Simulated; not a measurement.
# O3Hf, a composed functional: a self-consistent calculation at fixed positions

Program: an electronic-structure code (development build), plane waves with its own PAW datasets. The cell is a known structure type with other elements put in, then strained and with its atoms displaced. It was generated, and needn't be a real material.

## Input

Lengths are in Å, energies in eV and positions fractional. Keys for the starting density, mixing and convergence are left out.

```yaml
crystal:
  lattice:
    - [3.306379, -0.011516, -0.012648]
    - [-0.011516, 3.278524, -0.000191]
    - [-0.012648, -0.000191, 3.298902]
  atoms:
    - { symbol: O, position: [0.988521, 0.483785, 0.527904] }
    - { symbol: O, position: [0.503664, 0.005946, 0.479585] }
    - { symbol: O, position: [0.494819, 0.508689, 0.001301] }
    - { symbol: Hf, position: [0.001021, 0.013819, 0.95936] }
kpoints:
  mp_grid: { grid: [4, 4, 4], shift: [0, 0, 0] }
magnetization:
  spin_polarized: false
scf:
  occupations: { method: methfessel_paxton, width: 0.0122 }
hamiltonian:
  pseudopotentials: { kind: paw }
  xc: { exchange: pbe, correlation: pbe, exx: { coeff: 0.208 } }
basis:
  ecutwfc: 420
```

## Result

The hybrid ran on the mesh above. Its free energy and density were then corrected to a 5×6×6 mesh, by adding the change that a PBE run showed between the two meshes.

- Free energy: -17418.9449 eV per cell, -4354.7362 eV per atom (its zero depends on the PAW datasets)
- Valence electrons: 44
- k-points at the start of the run: 36
- Spin: not polarised

Electrons near each atom are the smooth valence density's integral over a sphere (radii in Å: O 0.95, Hf 1.40). The spheres may overlap, only waves up to 11 Å⁻¹ are summed, and the values aren't ionic charges.

| Atom | Electrons |
|---|---|
| O 1 | 5.65 |
| O 2 | 5.60 |
| O 3 | 5.60 |
| Hf 4 | 23.96 |

Long-wave Fourier components of the smooth valence density, as its integral over the cell times exp(-iG·r), in electrons:

| h k l | d, Å | Re | Im |
|---|---|---|---|
| 1 0 0 | 3.306 | 13.6 | 0.17 |
| 0 0 1 | 3.299 | 13.1 | 4.83 |
| 0 1 0 | 3.279 | 13.5 | -1.98 |
| 1 0 -1 | 2.344 | 10.2 | -5.32 |
| 1 -1 0 | 2.336 | 10.5 | 1.54 |
| 1 0 1 | 2.326 | 10.1 | 4.19 |
| 0 1 -1 | 2.326 | 9.67 | -3.02 |
| 0 1 1 | 2.325 | 10.4 | 2.02 |
| 1 1 0 | 2.320 | 10.5 | -1.81 |
| 1 -1 -1 | 1.911 | 19.7 | -1.65 |
| 1 1 -1 | 1.903 | 18.9 | -3.49 |
| 1 -1 1 | 1.902 | 19.1 | 3.78 |
| 1 1 1 | 1.893 | 19.6 | 1.92 |
| 2 0 0 | 1.653 | 15.8 | 0.25 |

This state isn't known to be the ground state.
